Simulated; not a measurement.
# O6Cr2, r2SCAN: a self-consistent calculation at fixed positions

Program: an electronic-structure code (development build), plane waves with its own PAW datasets. The cell is strained, with displaced atoms. It was generated, and needn't be a real material.

## Input

Lengths are in Å, energies in eV and positions fractional. Keys for the starting density, mixing and convergence are left out.

```yaml
crystal:
  lattice:
    - [2.39914225, 4.2870814, -8.741e-05]
    - [2.40099864, -4.28812035, -0.00013117]
    - [0.00026212, -2.937e-05, -5.75537496]
  atoms:
    - { symbol: O, position: [0.15178994, 0.46519148, 0.75517837] }
    - { symbol: O, position: [0.47395122, 0.14686523, 0.24325814] }
    - { symbol: Cr, position: [0.90922853, 0.10511729, 0.74525037] }
    - { symbol: Cr, position: [0.07819241, 0.88340997, 0.25350772] }
    - { symbol: O, position: [0.88064319, 0.88173631, 0.99865805] }
    - { symbol: O, position: [0.89594391, 0.89795628, 0.49081704] }
    - { symbol: O, position: [0.66469528, 0.21111176, 0.74739776] }
    - { symbol: O, position: [0.20896473, 0.65637591, 0.26033361] }
kpoints:
  mp_grid: { grid: [4, 4, 3], shift: [0.5, 0.5, 0.0] }
magnetization:
  spin_polarized: false
scf:
  occupations: { method: fermi_dirac }
  lower_state_search: "off"
hamiltonian:
  pseudopotentials: { kind: paw }
  xc: r2scan
basis:
  ecutwfc: 500
```

## Result

- Free energy: -10170.9679 eV per cell, -1271.3710 eV per atom (its zero depends on the PAW datasets)
- Energy extrapolated to zero smearing: -10170.9641 eV per cell
- Valence electrons: 64
- k-points at the start of the run: 24
- Spin: not polarised

Electrons near each atom are the smooth valence density's integral over a sphere (radii in Å: O 0.95, Cr 1.40). The spheres may overlap, only waves up to 11 Å⁻¹ are summed, and the values aren't ionic charges.

| Atom | Electrons |
|---|---|
| O 1 | 5.75 |
| O 2 | 5.56 |
| Cr 3 | 16.83 |
| Cr 4 | 16.57 |
| O 5 | 5.74 |
| O 6 | 5.84 |
| O 7 | 5.73 |
| O 8 | 5.71 |

Long-wave Fourier components of the smooth valence density, as the integral over the cell of the density times exp(-iG·r), in electrons:

| h k l | d, Å | Re | Im |
|---|---|---|---|
| 0 0 1 | 5.755 | -0.62 | -0.33 |
| 1 -1 0 | 4.288 | 3.45 | 0.48 |
| 0 1 0 | 4.189 | 21.0 | 1.23 |
| 1 0 0 | 4.188 | 23.0 | 1.81 |
| 1 -1 -1 | 3.438 | 24.3 | -0.21 |
| 1 -1 1 | 3.438 | -24.2 | -0.20 |
| 0 1 1 | 3.387 | 17.9 | -3.44 |
| 0 1 -1 | 3.387 | -19.0 | 3.52 |
| 1 0 1 | 3.386 | -16.2 | 3.62 |
| 1 0 -1 | 3.386 | 14.4 | -2.87 |
| 0 0 2 | 2.878 | -26.1 | 0.79 |
| 1 -2 0 | 2.456 | 5.65 | -13.1 |
| 2 -1 0 | 2.455 | 8.81 | 12.7 |
| 1 1 0 | 2.400 | 16.3 | 18.8 |

This state isn't known to be the ground state. Spin polarisation was switched off, and a magnetic state may lie much lower.
